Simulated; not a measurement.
# Li8P8, r2SCAN: a self-consistent calculation at fixed positions

Program: an electronic-structure code (development build), plane waves with its own PAW datasets. The cell is disordered. It was generated, and needn't be a real material.

## Input

Lengths are in Å, energies in eV and positions fractional. Keys for the starting density, mixing and convergence are left out.

```yaml
crystal:
  lattice:
    - [7.092868, -1.020147, 0.165158]
    - [-1.739185, 5.733965, 1.034291]
    - [2.215683, 0.494783, 7.407243]
  atoms:
    - { symbol: Li, position: [0.511505, 0.755934, 0.031391] }
    - { symbol: Li, position: [0.646441, 0.490166, 0.233908] }
    - { symbol: Li, position: [0.909047, 0.798946, 0.787285] }
    - { symbol: Li, position: [0.741833, 0.694931, 0.499603] }
    - { symbol: Li, position: [0.223239, 0.928443, 0.011057] }
    - { symbol: Li, position: [0.302878, 0.039309, 0.32378] }
    - { symbol: Li, position: [0.166338, 0.310685, 0.14017] }
    - { symbol: Li, position: [0.059047, 0.566436, 0.521227] }
    - { symbol: P, position: [0.822336, 0.175289, 0.806948] }
    - { symbol: P, position: [0.025379, 0.49879, 0.929269] }
    - { symbol: P, position: [0.634673, 0.042696, 0.399423] }
    - { symbol: P, position: [0.424976, 0.748413, 0.726728] }
    - { symbol: P, position: [0.275659, 0.248074, 0.643745] }
    - { symbol: P, position: [0.51431, 0.405598, 0.84544] }
    - { symbol: P, position: [0.98751, 0.135228, 0.497641] }
    - { symbol: P, position: [0.868371, 0.973603, 0.079644] }
kpoints:
  mp_grid: { grid: [3, 4, 3], shift: [0.0, 0.0, 0.0] }
magnetization:
  spin_polarized: false
scf:
  occupations: { method: fermi_dirac }
  lower_state_search: "off"
hamiltonian:
  pseudopotentials: { kind: paw }
  xc: r2scan
basis:
  ecutwfc: 500
```

## Result

- Free energy: -7714.2261 eV per cell, -482.1391 eV per atom (its zero depends on the PAW datasets)
- Energy extrapolated to zero smearing: -7714.1110 eV per cell
- Valence electrons: 64
- k-points at the start of the run: 19
- Spin: not polarised

Electrons near each atom are the smooth valence density's integral over a sphere (radii in Å: Li 1.40, P 1.39). The spheres may overlap, only waves up to 11 Å⁻¹ are summed, and the values aren't ionic charges.

| Atom | Electrons |
|---|---|
| Li 1 | 2.79 |
| Li 2 | 2.54 |
| Li 3 | 2.90 |
| Li 4 | 2.76 |
| Li 5 | 2.67 |
| Li 6 | 2.63 |
| Li 7 | 2.87 |
| Li 8 | 2.58 |
| P 9 | 4.41 |
| P 10 | 4.37 |
| P 11 | 4.20 |
| P 12 | 4.30 |
| P 13 | 4.18 |
| P 14 | 4.29 |
| P 15 | 4.46 |
| P 16 | 4.36 |

Long-wave Fourier components of the smooth valence density, as its integral over the cell times exp(-iG·r), in electrons:

| h k l | d, Å | Re | Im |
|---|---|---|---|
| 0 0 1 | 7.053 | 1.93 | 7.28 |
| 1 0 0 | 6.002 | 2.69 | 1.83 |
| 1 0 1 | 5.842 | 2.04 | 0.03 |
| 1 -1 0 | 5.481 | 5.07 | 6.31 |
| 0 1 0 | 5.277 | 3.57 | -2.38 |
| 0 1 1 | 5.016 | -3.45 | -1.93 |
| 1 -1 1 | 4.424 | -2.17 | -0.10 |
| 1 -1 -1 | 4.238 | 1.45 | 0.65 |
| 1 0 -1 | 3.880 | -0.43 | -1.45 |
| 1 0 2 | 3.752 | 1.77 | -2.35 |
| 0 1 -1 | 3.719 | -0.55 | 5.69 |
| 1 1 1 | 3.550 | 1.67 | 2.12 |
| 0 0 2 | 3.526 | 2.98 | 1.63 |
| 0 1 2 | 3.455 | 2.29 | 3.35 |

This state isn't known to be the ground state.
